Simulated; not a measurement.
# CdNi3N, r2SCAN with spin-orbit coupling: a self-consistent calculation at fixed positions

Program: an electronic-structure code (development build), plane waves with its own PAW datasets. The cell is strained, with displaced atoms. It was generated, and needn't be a real material.

## Input

Lengths are in Å, energies in eV and positions fractional. Keys for the starting density, mixing and convergence are left out.

```yaml
crystal:
  lattice:
    - [3.756037, -0.013026, 0.019677]
    - [-0.013026, 3.607522, -0.016589]
    - [0.019677, -0.016589, 3.963583]
  atoms:
    - { symbol: Cd, position: [0.995934, 0.987613, 0.973207] }
    - { symbol: Ni, position: [0.015989, 0.455522, 0.47515], spin: 2, spin_axis: [0.00496, -0.00419, 0.99998] }
    - { symbol: Ni, position: [0.476577, 0.016164, 0.517876], spin: 2, spin_axis: [0.00496, -0.00419, 0.99998] }
    - { symbol: Ni, position: [0.531136, 0.495892, 0.006955], spin: 2, spin_axis: [0.00496, -0.00419, 0.99998] }
    - { symbol: "N", position: [0.491608, 0.475234, 0.520698] }
kpoints:
  mp_grid: { grid: [5, 5, 5], shift: [0.5, 0.0, 0.5] }
magnetization:
  noncollinear: true
  spin_orbit: true
scf:
  occupations: { method: methfessel_paxton, width: 0.0158 }
hamiltonian:
  pseudopotentials: { kind: paw_fr }
  xc: r2scan
basis:
  ecutwfc: 500
```

## Result

- Free energy: -26175.8720 eV per cell, -5235.1744 eV per atom (its zero depends on the PAW datasets)
- Energy extrapolated to zero smearing: -26175.8720 eV per cell
- Valence electrons: 79
- k-points at the start of the run: 125
- Spin: spinor wavefunctions, with every site's spin moment under 0.01 μB

Electrons near each atom are the smooth valence density's integral over a sphere (radii in Å: Cd 1.40, Ni 1.38, N 1.02). The spheres may overlap, only waves up to 11 Å⁻¹ are summed, and the values aren't ionic charges.

| Atom | Electrons |
|---|---|
| Cd 1 | 19.11 |
| Ni 2 | 18.42 |
| Ni 3 | 18.82 |
| Ni 4 | 18.12 |
| N 5 | 5.31 |

Long-wave Fourier components of the smooth valence density, as the integral over the cell of the density times exp(-iG·r), in electrons:

| h k l | d, Å | Re | Im |
|---|---|---|---|
| 0 0 1 | 3.963 | -3.32 | 1.81 |
| 1 0 0 | 3.756 | -3.05 | -0.60 |
| 0 1 0 | 3.607 | -2.94 | -5.38 |
| 1 0 1 | 2.740 | 2.73 | 5.03 |
| 1 0 -1 | 2.712 | 2.50 | 7.42 |
| 0 1 -1 | 2.679 | 2.23 | 0.30 |
| 0 1 1 | 2.656 | 1.15 | 11.5 |
| 1 -1 0 | 2.611 | 3.31 | -2.14 |
| 1 1 0 | 2.593 | 2.20 | -3.12 |
| 1 -1 1 | 2.194 | 40.9 | -2.19 |
| 1 1 1 | 2.170 | 40.1 | 3.08 |
| 1 1 -1 | 2.169 | 41.3 | -0.87 |
| 1 -1 -1 | 2.167 | 38.6 | -6.03 |
| 0 0 2 | 1.982 | 41.1 | 2.45 |

This state isn't known to be the ground state.
